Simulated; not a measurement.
# TaGa3, PBEsol: a self-consistent calculation at fixed positions

Program: an electronic-structure code (development build), plane waves with its own PAW datasets. The cell is strained, with displaced atoms. It was generated, and needn't be a real material.

## Input

Lengths are in Å, energies in eV and positions fractional. Keys for the starting density, mixing and convergence are left out.

```yaml
crystal:
  lattice:
    - [0.017892, 3.601797, -0.100599]
    - [3.6885, 0.017892, 0.045772]
    - [1.800211, 1.926297, -4.510328]
  atoms:
    - { symbol: Ta, position: [0.968508, 0.963863, 0.045848] }
    - { symbol: Ga, position: [0.529327, 0.534623, 0.999432] }
    - { symbol: Ga, position: [0.260098, 0.756736, 0.489135] }
    - { symbol: Ga, position: [0.77698, 0.24225, 0.479519] }
kpoints:
  mp_grid: { grid: [6, 5, 4], shift: [0.0, 0.5, 0.5] }
magnetization:
  spin_polarized: false
scf:
  occupations: { method: fermi_dirac, width: 0.0184 }
  lower_state_search: "off"
hamiltonian:
  pseudopotentials: { kind: paw }
  xc: pbesol
basis:
  ecutwfc: 420
```

## Result

- Free energy: -21036.1575 eV per cell, -5259.0394 eV per atom (its zero depends on the PAW datasets)
- Energy extrapolated to zero smearing: -21036.1567 eV per cell
- Valence electrons: 52
- k-points at the start of the run: 60
- Spin: not polarised

Electrons near each atom are the smooth valence density's integral over a sphere (radii in Å: Ta 1.40, Ga 1.40). The spheres may overlap, only waves up to 11 Å⁻¹ are summed, and the values aren't ionic charges.

| Atom | Electrons |
|---|---|
| Ta 1 | 11.53 |
| Ga 2 | 12.53 |
| Ga 3 | 12.41 |
| Ga 4 | 12.39 |

Long-wave Fourier components of the smooth valence density, as its integral over the cell times exp(-iG·r), in electrons:

| h k l | d, Å | Re | Im |
|---|---|---|---|
| 0 0 1 | 4.477 | -1.70 | -4.80 |
| 0 1 0 | 3.440 | -1.14 | 3.89 |
| 1 0 1 | 3.403 | -2.41 | 1.06 |
| 0 1 1 | 3.381 | -3.38 | 1.44 |
| 1 0 0 | 3.278 | -1.22 | 3.11 |
| 1 1 1 | 2.589 | -3.62 | -2.22 |
| 1 -1 0 | 2.561 | -2.76 | 2.10 |
| 1 0 2 | 2.361 | -3.52 | -0.36 |
| 0 1 -1 | 2.348 | -3.89 | 4.05 |
| 0 1 2 | 2.292 | -1.81 | 0.44 |
| 1 -1 1 | 2.279 | 27.0 | -1.43 |
| 1 1 2 | 2.263 | 26.3 | -2.31 |
| 0 0 2 | 2.238 | 25.8 | 0.74 |
| 1 0 -1 | 2.238 | -4.98 | 3.65 |

This state isn't known to be the ground state.
